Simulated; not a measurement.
# Cs2BNaF6, a composed functional: a self-consistent calculation at fixed positions

Program: an electronic-structure code (development build), plane waves with its own PAW datasets. The cell is a known structure type with other elements put in, then strained and with its atoms displaced. It was generated, and needn't be a real material.

## Input

Lengths are in Å, energies in eV and positions fractional. Keys for the starting density, mixing and convergence are left out.

```yaml
crystal:
  lattice:
    - [-0.001809, 4.294534, 4.191807]
    - [4.461802, -0.242587, 4.432584]
    - [4.365156, 4.438666, -0.145941]
  atoms:
    - { symbol: Cs, position: [0.266945, 0.261937, 0.229887] }
    - { symbol: Cs, position: [0.767066, 0.789759, 0.718555] }
    - { symbol: B, position: [0.978821, 0.015893, 0.01872] }
    - { symbol: Na, position: [0.486828, 0.526028, 0.496545] }
    - { symbol: F, position: [0.786911, 0.220553, 0.24761] }
    - { symbol: F, position: [0.268443, 0.739404, 0.225398] }
    - { symbol: F, position: [0.24506, 0.78618, 0.75013] }
    - { symbol: F, position: [0.75449, 0.236917, 0.770911] }
    - { symbol: F, position: [0.206876, 0.247892, 0.783225] }
    - { symbol: F, position: [0.731229, 0.789731, 0.245822] }
kpoints:
  mp_grid: { grid: [4, 4, 4], shift: [0.0, 0.0, 0.5] }
magnetization:
  spin_polarized: false
scf:
  occupations: { method: fermi_dirac, width: 0.0732 }
  lower_state_search: "off"
hamiltonian:
  pseudopotentials: { kind: paw }
  xc: { exchange: slater, correlation: lyp }
basis:
  ecutwfc: 420
```

## Result

- Free energy: -17191.8870 eV per cell, -1719.1887 eV per atom (its zero depends on the PAW datasets)
- Energy extrapolated to zero smearing: -17191.8870 eV per cell
- Valence electrons: 72
- k-points at the start of the run: 32
- Spin: not polarised

Electrons near each atom are the smooth valence density's integral over a sphere (radii in Å: Cs 1.40, B 1.15, Na 1.40, F 0.96). The spheres may overlap, only waves up to 11 Å⁻¹ are summed, and the values aren't ionic charges.

| Atom | Electrons |
|---|---|
| Cs 1 | 6.66 |
| Cs 2 | 6.66 |
| B 3 | 1.70 |
| Na 4 | 8.39 |
| F 5 | 6.56 |
| F 6 | 6.56 |
| F 7 | 6.55 |
| F 8 | 6.55 |
| F 9 | 6.54 |
| F 10 | 6.55 |

Long-wave Fourier components of the smooth valence density, as its integral over the cell times exp(-iG·r), in electrons:

| h k l | d, Å | Re | Im |
|---|---|---|---|
| 0 1 0 | 5.334 | -0.30 | 0.75 |
| 0 0 1 | 5.182 | -2.88 | -0.52 |
| 1 0 0 | 4.962 | -3.84 | -0.44 |
| 1 1 1 | 4.962 | -3.10 | 0.28 |
| 1 0 1 | 4.474 | 11.0 | 1.15 |
| 0 1 1 | 4.413 | 11.0 | -2.77 |
| 1 1 0 | 4.372 | 11.9 | -0.27 |
| 0 1 -1 | 3.272 | 3.18 | -4.23 |
| 1 -1 0 | 3.175 | 3.09 | 8.19 |
| 1 2 1 | 3.138 | 3.44 | 0.47 |
| 1 1 2 | 3.110 | 3.21 | -0.36 |
| 1 0 -1 | 3.075 | 3.17 | -3.81 |
| 2 1 1 | 3.000 | 2.49 | -4.65 |
| 1 -1 1 | 2.778 | -2.07 | -1.46 |

This state isn't known to be the ground state.
